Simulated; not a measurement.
# Hg4Na2, a composed functional: a self-consistent calculation at fixed positions

Program: an electronic-structure code (development build), plane waves with its own PAW datasets. The cell is a slab in vacuum. It was generated, and needn't be a real material.

## Input

Lengths are in Å, energies in eV and positions fractional. Keys for the starting density, mixing and convergence are left out.

```yaml
crystal:
  lattice:
    - [3.098594, 0.0, 0.0]
    - [0.177648, 4.996616, 0.0]
    - [0.0, 0.0, 24.09424541]
  atoms:
    - { symbol: Hg, position: [0.434628, 0.740116, 0.46986948] }
    - { symbol: Hg, position: [0.520781, 0.304696, 0.64721867] }
    - { symbol: Hg, position: [0.491727, 0.722997, 0.35278133] }
    - { symbol: Hg, position: [0.455789, 0.273767, 0.5409387] }
    - { symbol: Na, position: [0.031458, 0.237726, 0.40510054] }
    - { symbol: Na, position: [0.951069, 0.725095, 0.57904042] }
kpoints:
  mp_grid: { grid: [6, 4, 1], shift: [0.0, 0.0, 0.0] }
magnetization:
  spin_polarized: false
scf:
  occupations: { method: fermi_dirac, width: 0.033 }
  lower_state_search: "off"
hamiltonian:
  pseudopotentials: { kind: paw }
  xc:
    exchange: { pbe: { weight: 1.0, kappa: 0.83, mu: 0.2335 } }
    correlation: pbe
efield:
  axis: 3
  dipole_correction: true
  amplitude: 0.297
basis:
  ecutwfc: 420
```

## Result

- Free energy: -58324.8431 eV per cell, -9720.8072 eV per atom (its zero depends on the PAW datasets)
- Energy extrapolated to zero smearing: -58324.8386 eV per cell
- Valence electrons: 98
- k-points at the start of the run: 14
- Spin: not polarised

Electrons near each atom are the smooth valence density's integral over a sphere (radii in Å: Hg 1.40, Na 1.40). The spheres may overlap, only waves up to 11 Å⁻¹ are summed, and the values aren't ionic charges.

| Atom | Electrons |
|---|---|
| Hg 1 | 18.62 |
| Hg 2 | 18.61 |
| Hg 3 | 18.57 |
| Hg 4 | 18.70 |
| Na 5 | 8.28 |
| Na 6 | 8.39 |

Long-wave Fourier components of the smooth valence density, as its integral over the cell times exp(-iG·r), in electrons:

| h k l | d, Å | Re | Im |
|---|---|---|---|
| 0 0 1 | 24.094 | -77.8 | 0.51 |
| 0 0 2 | 12.047 | 32.1 | -1.54 |
| 0 0 3 | 8.031 | 6.81 | 3.15 |
| 0 0 4 | 6.024 | -17.0 | -4.88 |
| 0 1 0 | 4.997 | -12.6 | 0.85 |
| 0 1 1 | 4.893 | 33.8 | -4.77 |
| 0 1 -1 | 4.893 | -15.8 | 2.39 |
| 0 0 5 | 4.819 | 2.34 | 5.96 |
| 0 1 2 | 4.615 | -31.7 | 7.18 |
| 0 1 -2 | 4.615 | 29.3 | -2.81 |
| 0 1 3 | 4.243 | 10.7 | -7.41 |
| 0 1 -3 | 4.243 | -20.1 | 0.14 |
| 0 0 6 | 4.016 | 15.4 | -5.70 |
| 0 1 4 | 3.846 | 8.53 | 6.38 |

This state isn't known to be the ground state.
